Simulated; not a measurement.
# Se4Pt4I4, PBE with spin-orbit coupling: a self-consistent calculation at fixed positions

Program: an electronic-structure code (development build), plane waves with its own PAW datasets. The cell is a known structure type with other elements put in, at an estimated volume. It was generated, and needn't be a real material.

## Input

Lengths are in Å, energies in eV and positions fractional. Keys for the starting density, mixing and convergence are left out.

```yaml
crystal:
  lattice:
    - [6.990625, 0.0, 0.0]
    - [0.0, 7.288107, 0.0]
    - [-1.942176, 0.0, 6.657679]
  atoms:
    - { symbol: Se, position: [0.672, 0.1301, 0.991] }
    - { symbol: Se, position: [0.328, 0.6301, 0.509] }
    - { symbol: Se, position: [0.328, 0.8699, 0.009] }
    - { symbol: Se, position: [0.672, 0.3699, 0.491] }
    - { symbol: Pt, position: [0.4654, 0.1395, 0.237] }
    - { symbol: Pt, position: [0.5346, 0.6395, 0.263] }
    - { symbol: Pt, position: [0.5346, 0.8605, 0.763] }
    - { symbol: Pt, position: [0.4654, 0.3605, 0.737] }
    - { symbol: I, position: [0.1758, 0.0857, 0.3892] }
    - { symbol: I, position: [0.8242, 0.5857, 0.1108] }
    - { symbol: I, position: [0.8242, 0.9143, 0.6108] }
    - { symbol: I, position: [0.1758, 0.4143, 0.8892] }
kpoints:
  mp_grid: { grid: [3, 3, 3], shift: [0.0, 0.0, 0.0] }
magnetization:
  noncollinear: true
  spin_orbit: true
scf:
  occupations: { method: fermi_dirac }
hamiltonian:
  pseudopotentials: { kind: paw_fr }
  xc: pbe
basis:
  ecutwfc: 420
```

## Result

- Free energy: -102171.5900 eV per cell, -8514.2992 eV per atom (its zero depends on the PAW datasets)
- Energy extrapolated to zero smearing: -102171.3828 eV per cell
- Valence electrons: 204
- k-points at the start of the run: 10
- Spin: spinor wavefunctions, with every site's spin moment under 0.01 μB

Electrons near each atom are the smooth valence density's integral over a sphere (radii in Å: Se 1.40, Pt 1.40, I 1.40). The spheres may overlap, only waves up to 11 Å⁻¹ are summed, and the values aren't ionic charges.

| Atom | Electrons |
|---|---|
| Se 1 | 14.98 |
| Se 2 | 14.98 |
| Se 3 | 14.98 |
| Se 4 | 14.98 |
| Pt 5 | 16.93 |
| Pt 6 | 16.93 |
| Pt 7 | 16.93 |
| Pt 8 | 16.93 |
| I 9 | 15.06 |
| I 10 | 15.06 |
| I 11 | 15.06 |
| I 12 | 15.06 |

Long-wave Fourier components of the smooth valence density, as its integral over the cell times exp(-iG·r), in electrons:

| h k l | d, Å | Re | Im |
|---|---|---|---|
| 1 0 0 | 6.711 | -63.3 | 0.00 |
| 1 1 0 | 4.937 | 0.10 | 0.00 |
| 1 -1 0 | 4.937 | -0.10 | 0.00 |
| 0 1 1 | 4.915 | 4.13 | 0.00 |
| 0 1 -1 | 4.915 | 4.13 | 0.00 |
| 1 1 -1 | 4.426 | 0.08 | 0.00 |
| 1 -1 -1 | 4.426 | 0.08 | 0.00 |
| 0 2 0 | 3.644 | 9.80 | 0.00 |
| 1 1 1 | 3.624 | -63.0 | 0.00 |
| 1 -1 1 | 3.624 | -63.0 | 0.00 |
| 1 0 -2 | 3.383 | -4.79 | 0.00 |
| 2 0 0 | 3.356 | -8.88 | 0.00 |
| 0 0 2 | 3.329 | 6.91 | 0.00 |
| 1 2 0 | 3.202 | 18.4 | 0.00 |

This state isn't known to be the ground state.
